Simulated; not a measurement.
# Dy2Ag2, PBE: a self-consistent calculation at fixed positions

Program: an electronic-structure code (development build), plane waves with its own PAW datasets. The cell is strained, with displaced atoms. It was generated, and needn't be a real material.

## Input

Lengths are in Å, energies in eV and positions fractional. Keys for the starting density, mixing and convergence are left out.

```yaml
crystal:
  lattice:
    - [7.133628, -0.078226, -0.180084]
    - [-0.039113, 3.678301, 0.135475]
    - [-0.090042, 0.135475, 3.683319]
  atoms:
    - { symbol: Dy, position: [0.252555, 0.496219, 0.503643] }
    - { symbol: Dy, position: [0.736705, 0.513501, 0.451181] }
    - { symbol: Ag, position: [0.995528, 0.019192, 0.026581] }
    - { symbol: Ag, position: [0.492674, 0.970915, 0.971745] }
kpoints:
  mp_grid: { grid: [3, 5, 5], shift: [0.5, 0.0, 0.5] }
magnetization:
  spin_polarized: false
scf:
  occupations: { method: fermi_dirac }
  lower_state_search: "off"
hamiltonian:
  pseudopotentials: { kind: paw }
  xc: pbe
basis:
  ecutwfc: 420
```

## Result

- Free energy: -36386.0255 eV per cell, -9096.5064 eV per atom (its zero depends on the PAW datasets)
- Energy extrapolated to zero smearing: -36385.2377 eV per cell
- Valence electrons: 78
- k-points at the start of the run: 38
- Spin: not polarised

Electrons near each atom are the smooth valence density's integral over a sphere (radii in Å: Dy 1.40, Ag 1.40). The spheres may overlap, only waves up to 11 Å⁻¹ are summed, and the values aren't ionic charges.

| Atom | Electrons |
|---|---|
| Dy 1 | 17.90 |
| Dy 2 | 17.90 |
| Ag 3 | 18.11 |
| Ag 4 | 18.16 |

Long-wave Fourier components of the smooth valence density, as its integral over the cell times exp(-iG·r), in electrons:

| h k l | d, Å | Re | Im |
|---|---|---|---|
| 1 0 0 | 7.126 | -1.79 | -0.38 |
| 0 0 1 | 3.672 | 0.25 | -3.87 |
| 0 1 0 | 3.670 | -0.31 | 1.77 |
| 2 0 0 | 3.563 | 0.13 | 0.20 |
| 1 0 -1 | 3.331 | -3.22 | 4.76 |
| 1 -1 0 | 3.288 | 2.78 | 4.02 |
| 1 1 0 | 3.238 | 0.19 | -4.26 |
| 1 0 1 | 3.202 | 5.75 | -3.79 |
| 0 1 1 | 2.696 | 45.0 | 3.38 |
| 2 0 -1 | 2.622 | 45.0 | -0.16 |
| 2 -1 0 | 2.581 | 44.2 | 3.13 |
| 1 -1 -1 | 2.564 | 1.37 | 6.73 |
| 2 1 0 | 2.533 | 43.6 | 3.09 |
| 0 1 -1 | 2.506 | 42.8 | -3.13 |

This state isn't known to be the ground state.
